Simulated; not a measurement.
# SrPdSn3, HSE06: a self-consistent calculation at fixed positions

Program: an electronic-structure code (development build), plane waves with its own PAW datasets. The cell is strained, with displaced atoms. It was generated, and needn't be a real material.

## Input

Lengths are in Å, energies in eV and positions fractional. Keys for the starting density, mixing and convergence are left out.

```yaml
crystal:
  lattice:
    - [-0.000141, 4.769084, 0.002598]
    - [4.759655, -0.000141, 0.00237]
    - [2.376978, 2.381426, -5.588345]
  atoms:
    - { symbol: Sr, position: [0.053905, 0.038995, 0.941947] }
    - { symbol: Pd, position: [0.641324, 0.610607, 0.728484] }
    - { symbol: Sn, position: [0.754459, 0.231031, 0.515041] }
    - { symbol: Sn, position: [0.287223, 0.82321, 0.477082] }
    - { symbol: Sn, position: [0.368225, 0.355222, 0.191614] }
kpoints:
  mp_grid: { grid: [3, 3, 2], shift: [0, 0, 0] }
magnetization:
  spin_polarized: false
scf:
  occupations: { method: fermi_dirac }
hamiltonian:
  pseudopotentials: { kind: paw }
  xc: hse06
basis:
  ecutwfc: 420
```

## Result

The hybrid ran on the mesh above. Its free energy and density were then corrected to a 4×4×3 mesh, by adding the change that a PBE run showed between the two meshes.

- Free energy: -28608.9004 eV per cell, -5721.7801 eV per atom (its zero depends on the PAW datasets)
- Valence electrons: 70
- k-points at the start of the run: 10
- Spin: not polarised

Electrons near each atom are the smooth valence density's integral over a sphere (radii in Å: Sr 1.40, Pd 1.40, Sn 1.40). The spheres may overlap, only waves up to 11 Å⁻¹ are summed, and the values aren't ionic charges.

| Atom | Electrons |
|---|---|
| Sr 1 | 8.00 |
| Pd 2 | 17.46 |
| Sn 3 | 12.34 |
| Sn 4 | 12.43 |
| Sn 5 | 12.49 |

Long-wave Fourier components of the smooth valence density, as its integral over the cell times exp(-iG·r), in electrons:

| h k l | d, Å | Re | Im |
|---|---|---|---|
| 0 0 1 | 5.591 | -14.0 | 6.95 |
| 1 0 0 | 4.388 | -12.4 | 1.66 |
| 1 0 1 | 4.385 | -13.7 | -6.59 |
| 0 1 0 | 4.381 | -5.51 | -1.56 |
| 0 1 1 | 4.378 | -14.9 | -8.05 |
| 1 -1 0 | 3.369 | 8.94 | -4.37 |
| 1 1 1 | 3.369 | 8.73 | 9.74 |
| 1 0 -1 | 2.938 | 20.2 | -4.63 |
| 0 1 -1 | 2.936 | 10.0 | -0.43 |
| 1 0 2 | 2.935 | 15.7 | 2.91 |
| 0 1 2 | 2.933 | 14.6 | 5.29 |
| 1 1 0 | 2.887 | 16.0 | -10.3 |
| 1 -1 -1 | 2.886 | 19.4 | -5.28 |
| 1 -1 1 | 2.885 | 22.0 | 5.90 |

This state isn't known to be the ground state.
